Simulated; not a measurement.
# Th4Se12Mn4, r2SCAN: a self-consistent calculation at fixed positions

Program: an electronic-structure code (development build), plane waves with its own PAW datasets. The cell is disordered. It was generated, and needn't be a real material.

## Input

Lengths are in Å, energies in eV and positions fractional. Keys for the starting density, mixing and convergence are left out.

```yaml
crystal:
  lattice:
    - [8.034283, -1.248746, 1.191768]
    - [-1.239149, 8.857936, -0.519427]
    - [1.051466, -0.435169, 7.262677]
  atoms:
    - { symbol: Th, position: [0.685127, 0.582601, 0.464321] }
    - { symbol: Th, position: [0.055133, 0.423332, 0.464342] }
    - { symbol: Th, position: [0.986576, 0.484111, 0.004079] }
    - { symbol: Th, position: [0.684313, 0.832575, 0.10122] }
    - { symbol: Se, position: [0.933335, 0.704733, 0.741592] }
    - { symbol: Se, position: [0.885481, 0.996032, 0.4134] }
    - { symbol: Se, position: [0.276129, 0.181356, 0.263923] }
    - { symbol: Se, position: [0.569607, 0.376147, 0.085642] }
    - { symbol: Mn, position: [0.878886, 0.142614, 0.766468] }
    - { symbol: Mn, position: [0.34418, 0.305348, 0.672843] }
    - { symbol: Mn, position: [0.023041, 0.142974, 0.076286] }
    - { symbol: Mn, position: [0.473191, 0.037388, 0.962699] }
    - { symbol: Se, position: [0.094545, 0.824489, 0.414728] }
    - { symbol: Se, position: [0.702294, 0.218872, 0.255064] }
    - { symbol: Se, position: [0.415517, 0.00028, 0.386139] }
    - { symbol: Se, position: [0.355119, 0.543347, 0.090383] }
    - { symbol: Se, position: [0.131923, 0.851343, 0.056889] }
    - { symbol: Se, position: [0.234632, 0.993917, 0.741814] }
    - { symbol: Se, position: [0.321982, 0.664317, 0.671799] }
    - { symbol: Se, position: [0.620615, 0.174083, 0.619193] }
kpoints:
  mp_grid: { grid: [3, 2, 3], shift: [0.0, 0.5, 0.0] }
magnetization:
  spin_polarized: false
scf:
  occupations: { method: fermi_dirac, width: 0.015 }
  lower_state_search: "off"
hamiltonian:
  pseudopotentials: { kind: paw }
  xc: r2scan
basis:
  ecutwfc: 500
```

## Result

- Free energy: -134324.1984 eV per cell, -6716.2099 eV per atom (its zero depends on the PAW datasets)
- Energy extrapolated to zero smearing: -134324.1910 eV per cell
- Valence electrons: 300
- k-points at the start of the run: 9
- Spin: not polarised

Electrons near each atom are the smooth valence density's integral over a sphere (radii in Å: Th 1.40, Se 1.40, Mn 1.40). The spheres may overlap, only waves up to 11 Å⁻¹ are summed, and the values aren't ionic charges.

| Atom | Electrons |
|---|---|
| Th 1 | 8.41 |
| Th 2 | 8.41 |
| Th 3 | 8.45 |
| Th 4 | 8.40 |
| Se 5 | 15.13 |
| Se 6 | 14.98 |
| Se 7 | 15.03 |
| Se 8 | 14.98 |
| Mn 9 | 13.98 |
| Mn 10 | 13.88 |
| Mn 11 | 14.08 |
| Mn 12 | 14.01 |
| Se 13 | 15.02 |
| Se 14 | 15.06 |
| Se 15 | 15.10 |
| Se 16 | 15.02 |
| Se 17 | 15.05 |
| Se 18 | 14.99 |
| Se 19 | 14.94 |
| Se 20 | 14.99 |

Long-wave Fourier components of the smooth valence density, as its integral over the cell times exp(-iG·r), in electrons:

| h k l | d, Å | Re | Im |
|---|---|---|---|
| 0 1 0 | 8.551 | 43.8 | -25.2 |
| 1 0 0 | 7.571 | 2.56 | -26.0 |
| 0 0 1 | 7.020 | 0.95 | -9.38 |
| 1 -1 0 | 6.618 | -9.94 | -35.0 |
| 1 0 1 | 6.007 | 3.47 | 2.10 |
| 1 -1 1 | 5.654 | 4.53 | -5.36 |
| 0 1 -1 | 5.577 | 2.90 | 1.93 |
| 0 1 1 | 5.287 | -24.4 | -10.6 |
| 1 1 0 | 5.037 | 32.6 | 26.6 |
| 1 0 -1 | 4.576 | -11.3 | -12.0 |
| 1 1 1 | 4.407 | 0.89 | -18.7 |
| 0 2 0 | 4.276 | -0.26 | -28.3 |
| 1 -1 -1 | 4.266 | 7.37 | 16.3 |
| 1 -2 0 | 4.242 | -26.9 | -21.7 |

This state isn't known to be the ground state.
